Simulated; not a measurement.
# Ce2Sn2Au2, a composed functional: a self-consistent calculation at fixed positions

Program: an electronic-structure code (development build), plane waves with its own PAW datasets. The cell is strained, with displaced atoms. It was generated, and needn't be a real material.

## Input

Lengths are in Å, energies in eV and positions fractional. Keys for the starting density, mixing and convergence are left out.

```yaml
crystal:
  lattice:
    - [2.275721, 4.171526, 0.013737]
    - [-2.528735, 4.317604, 0.006768]
    - [0.011376, 0.019325, 7.529397]
  atoms:
    - { symbol: Ce, position: [0.027784, 0.992886, 0.008224] }
    - { symbol: Ce, position: [0.004345, 0.012255, 0.521488] }
    - { symbol: Sn, position: [0.615859, 0.671158, 0.81457] }
    - { symbol: Sn, position: [0.329127, 0.334959, 0.284159] }
    - { symbol: Au, position: [0.708522, 0.631214, 0.198062] }
    - { symbol: Au, position: [0.377595, 0.317574, 0.687934] }
kpoints:
  mp_grid: { grid: [5, 4, 3], shift: [0.5, 0.5, 0.5] }
magnetization:
  spin_polarized: false
scf:
  occupations: { method: fermi_dirac }
  lower_state_search: "off"
hamiltonian:
  pseudopotentials: { kind: paw }
  xc: { exchange: { slater: 0.19, rpw86: 0.81 }, correlation: lyp }
basis:
  ecutwfc: 420
```

## Result

- Free energy: -51442.9026 eV per cell, -8573.8171 eV per atom (its zero depends on the PAW datasets)
- Energy extrapolated to zero smearing: -51442.6349 eV per cell
- Valence electrons: 90
- k-points at the start of the run: 30
- Spin: not polarised

Electrons near each atom are the smooth valence density's integral over a sphere (radii in Å: Ce 1.40, Sn 1.40, Au 1.40). The spheres may overlap, only waves up to 11 Å⁻¹ are summed, and the values aren't ionic charges.

| Atom | Electrons |
|---|---|
| Ce 1 | 9.40 |
| Ce 2 | 9.34 |
| Sn 3 | 12.48 |
| Sn 4 | 12.41 |
| Au 5 | 17.94 |
| Au 6 | 17.93 |

Long-wave Fourier components of the smooth valence density, as the integral over the cell of the density times exp(-iG·r), in electrons:

| h k l | d, Å | Re | Im |
|---|---|---|---|
| 0 0 1 | 7.529 | 1.34 | -0.28 |
| 0 1 0 | 4.288 | -12.1 | -2.67 |
| 1 1 0 | 4.239 | -6.50 | -1.49 |
| 1 0 0 | 4.072 | -13.0 | 0.35 |
| 0 0 2 | 3.765 | -24.1 | -9.40 |
| 0 1 -1 | 3.726 | -6.87 | 9.23 |
| 0 1 1 | 3.725 | 3.80 | 18.7 |
| 1 1 1 | 3.702 | -6.57 | -8.32 |
| 1 1 -1 | 3.686 | 5.85 | -20.2 |
| 1 0 1 | 3.589 | 7.84 | 3.87 |
| 1 0 -1 | 3.574 | -6.40 | 18.2 |
| 0 1 -2 | 2.829 | 27.8 | 0.02 |
| 0 1 2 | 2.829 | 18.9 | 3.90 |
| 1 1 2 | 2.822 | 24.3 | -0.01 |

This state isn't known to be the ground state. Spin polarisation was switched off, and a magnetic state may lie much lower.
